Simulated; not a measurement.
# Hg2S4Sn, PBE: a self-consistent calculation at fixed positions

Program: an electronic-structure code (development build), plane waves with its own PAW datasets. The cell is a known structure type with other elements put in, then strained and with its atoms displaced. It was generated, and needn't be a real material.

## Input

Lengths are in Å, energies in eV and positions fractional. Keys for the starting density, mixing and convergence are left out.

```yaml
crystal:
  lattice:
    - [-0.206443, 5.206867, -0.107514]
    - [5.561741, -0.206443, -0.255318]
    - [2.933033, 2.607754, -5.983542]
  atoms:
    - { symbol: Hg, position: [0.50125, 0.49136, 0.001323] }
    - { symbol: Hg, position: [0.25066, 0.737142, 0.499507] }
    - { symbol: S, position: [0.862143, 0.296687, 0.780323] }
    - { symbol: S, position: [0.705368, 0.664485, 0.219533] }
    - { symbol: S, position: [0.354364, 0.911729, 0.768829] }
    - { symbol: S, position: [0.085887, 0.109036, 0.214234] }
    - { symbol: Sn, position: [0.746895, 0.242358, 0.522158] }
kpoints:
  mp_grid: { grid: [4, 4, 3], shift: [0.5, 0.5, 0.0] }
magnetization:
  spin_polarized: false
scf:
  occupations: { method: fermi_dirac }
  lower_state_search: "off"
hamiltonian:
  pseudopotentials: { kind: paw }
  xc: pbe
basis:
  ecutwfc: 420
```

## Result

- Free energy: -37259.3737 eV per cell, -5322.7677 eV per atom (its zero depends on the PAW datasets)
- Energy extrapolated to zero smearing: -37259.3731 eV per cell
- Valence electrons: 78
- k-points at the start of the run: 24
- Spin: not polarised

Electrons near each atom are the smooth valence density's integral over a sphere (radii in Å: Hg 1.40, S 1.32, Sn 1.40). The spheres may overlap, only waves up to 11 Å⁻¹ are summed, and the values aren't ionic charges.

| Atom | Electrons |
|---|---|
| Hg 1 | 18.65 |
| Hg 2 | 18.55 |
| S 3 | 5.42 |
| S 4 | 5.22 |
| S 5 | 5.47 |
| S 6 | 5.25 |
| Sn 7 | 12.57 |

Long-wave Fourier components of the smooth valence density, as its integral over the cell times exp(-iG·r), in electrons:

| h k l | d, Å | Re | Im |
|---|---|---|---|
| 0 0 1 | 5.780 | -8.04 | 1.48 |
| 0 1 1 | 5.179 | -10.8 | -5.35 |
| 0 1 0 | 4.820 | -13.5 | 3.66 |
| 1 0 1 | 4.817 | -14.6 | 4.01 |
| 1 0 0 | 4.660 | -13.8 | -3.57 |
| 1 -1 0 | 3.945 | -9.36 | 0.37 |
| 1 1 1 | 3.644 | -8.46 | 0.55 |
| 1 -1 -1 | 3.308 | 36.4 | 10.6 |
| 0 1 2 | 3.308 | -18.1 | 4.77 |
| 1 1 2 | 3.219 | 34.1 | 10.2 |
| 1 -1 1 | 3.211 | 34.6 | -14.4 |
| 1 0 2 | 3.162 | -12.1 | -6.11 |
| 0 1 -1 | 3.034 | -14.5 | -6.50 |
| 1 0 -1 | 3.031 | -12.0 | 6.29 |

This state isn't known to be the ground state.
